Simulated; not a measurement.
# Ca, PBE: a self-consistent calculation at fixed positions

Program: an electronic-structure code (development build), plane waves with its own PAW datasets. The system is an isolated atom, molecule or cluster in a periodic box.

## Input

Lengths are in Å, energies in eV and positions fractional. Keys for the starting density, mixing and convergence are left out.

```yaml
crystal:
  lattice:
    - [9.034842, 0.0, 0.0]
    - [0.0, 8.1922, 0.0]
    - [0.0, 0.0, 9.495436]
  atoms:
    - { symbol: Ca, position: [0.062552, 0.477218, 0.560408] }
kpoints:
  mp_grid: { grid: [1, 1, 1], shift: [0.0, 0.0, 0.0] }
magnetization:
  spin_polarized: false
scf:
  occupations: { method: fermi_dirac }
  lower_state_search: "off"
hamiltonian:
  pseudopotentials: { kind: paw }
  xc: pbe
basis:
  ecutwfc: 420
```

## Result

- Free energy: -1815.0797 eV per cell, -1815.0797 eV per atom (its zero depends on the PAW datasets)
- Energy extrapolated to zero smearing: -1815.0792 eV per cell
- Valence electrons: 10
- k-points at the start of the run: 1
- Spin: not polarised

Electrons near each atom are the smooth valence density's integral over a sphere (radii in Å: Ca 1.40). The spheres may overlap, only waves up to 11 Å⁻¹ are summed, and the values aren't ionic charges.

| Atom | Electrons |
|---|---|
| Ca 1 | 8.19 |

Long-wave Fourier components of the smooth valence density, as its integral over the cell times exp(-iG·r), in electrons:

| h k l | d, Å | Re | Im |
|---|---|---|---|
| 0 0 1 | 9.495 | -8.41 | 3.36 |
| 1 0 0 | 9.035 | 8.28 | -3.44 |
| 0 1 0 | 8.192 | -8.67 | -1.25 |
| 1 0 1 | 6.545 | -5.93 | 5.78 |
| 1 0 -1 | 6.545 | -8.27 | 0.11 |
| 0 1 1 | 6.203 | 7.89 | -1.90 |
| 0 1 -1 | 6.203 | 7.02 | 4.05 |
| 1 1 0 | 6.069 | -7.80 | 1.99 |
| 1 -1 0 | 6.069 | -6.91 | 4.11 |
| 1 1 1 | 5.114 | 6.09 | -4.44 |
| 1 1 -1 | 5.114 | 7.47 | 0.97 |
| 1 -1 1 | 5.114 | 4.59 | -5.97 |
| 1 -1 -1 | 5.114 | 7.44 | -1.18 |
| 0 0 2 | 4.748 | 5.31 | -5.04 |

This state isn't known to be the ground state.
